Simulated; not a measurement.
# Ag2InLa, PBE: a self-consistent calculation at fixed positions

Program: an electronic-structure code (development build), plane waves with its own PAW datasets. The cell is strained, with displaced atoms. It was generated, and needn't be a real material.

## Input

Lengths are in Å, energies in eV and positions fractional. Keys for the starting density, mixing and convergence are left out.

```yaml
crystal:
  lattice:
    - [0.006369, 3.979486, 3.637209]
    - [3.509794, 0.173366, 3.470211]
    - [3.701738, 4.004432, -0.018577]
  atoms:
    - { symbol: Ag, position: [0.269194, 0.204601, 0.260184] }
    - { symbol: Ag, position: [0.75037, 0.770873, 0.709406] }
    - { symbol: In, position: [0.062754, 0.897291, 0.978305] }
    - { symbol: La, position: [0.478967, 0.483833, 0.501925] }
kpoints:
  mp_grid: { grid: [4, 5, 4], shift: [0.0, 0.0, 0.5] }
magnetization:
  spin_polarized: false
scf:
  occupations: { method: gaussian, width: 0.2501 }
  lower_state_search: "off"
hamiltonian:
  pseudopotentials: { kind: paw }
  xc: pbe
basis:
  ecutwfc: 420
```

## Result

- Free energy: -27030.0544 eV per cell, -6757.5136 eV per atom (its zero depends on the PAW datasets)
- Energy extrapolated to zero smearing: -27030.0270 eV per cell
- Valence electrons: 62
- k-points at the start of the run: 40
- Spin: not polarised

Electrons near each atom are the smooth valence density's integral over a sphere (radii in Å: Ag 1.40, In 1.40, La 1.40). The spheres may overlap, only waves up to 11 Å⁻¹ are summed, and the values aren't ionic charges.

| Atom | Electrons |
|---|---|
| Ag 1 | 18.06 |
| Ag 2 | 18.04 |
| In 3 | 11.41 |
| La 4 | 8.22 |

Long-wave Fourier components of the smooth valence density, as the integral over the cell of the density times exp(-iG·r), in electrons:

| h k l | d, Å | Re | Im |
|---|---|---|---|
| 0 0 1 | 4.342 | -1.66 | 0.95 |
| 1 0 0 | 4.307 | 0.83 | -4.48 |
| 1 1 1 | 4.296 | 3.09 | 2.31 |
| 0 1 0 | 4.046 | 7.78 | 5.53 |
| 1 0 1 | 3.898 | -14.2 | -2.63 |
| 0 1 1 | 3.595 | -16.6 | 1.72 |
| 1 1 0 | 3.557 | -14.5 | 2.92 |
| 1 1 2 | 2.718 | 31.6 | 8.83 |
| 2 1 1 | 2.684 | 32.7 | 2.20 |
| 1 0 -1 | 2.599 | 30.6 | -6.36 |
| 0 1 -1 | 2.575 | 29.3 | 3.08 |
| 1 -1 0 | 2.574 | 27.4 | -8.44 |
| 1 2 1 | 2.464 | 26.1 | 10.0 |
| 2 1 2 | 2.365 | -1.10 | -0.74 |

This state isn't known to be the ground state.
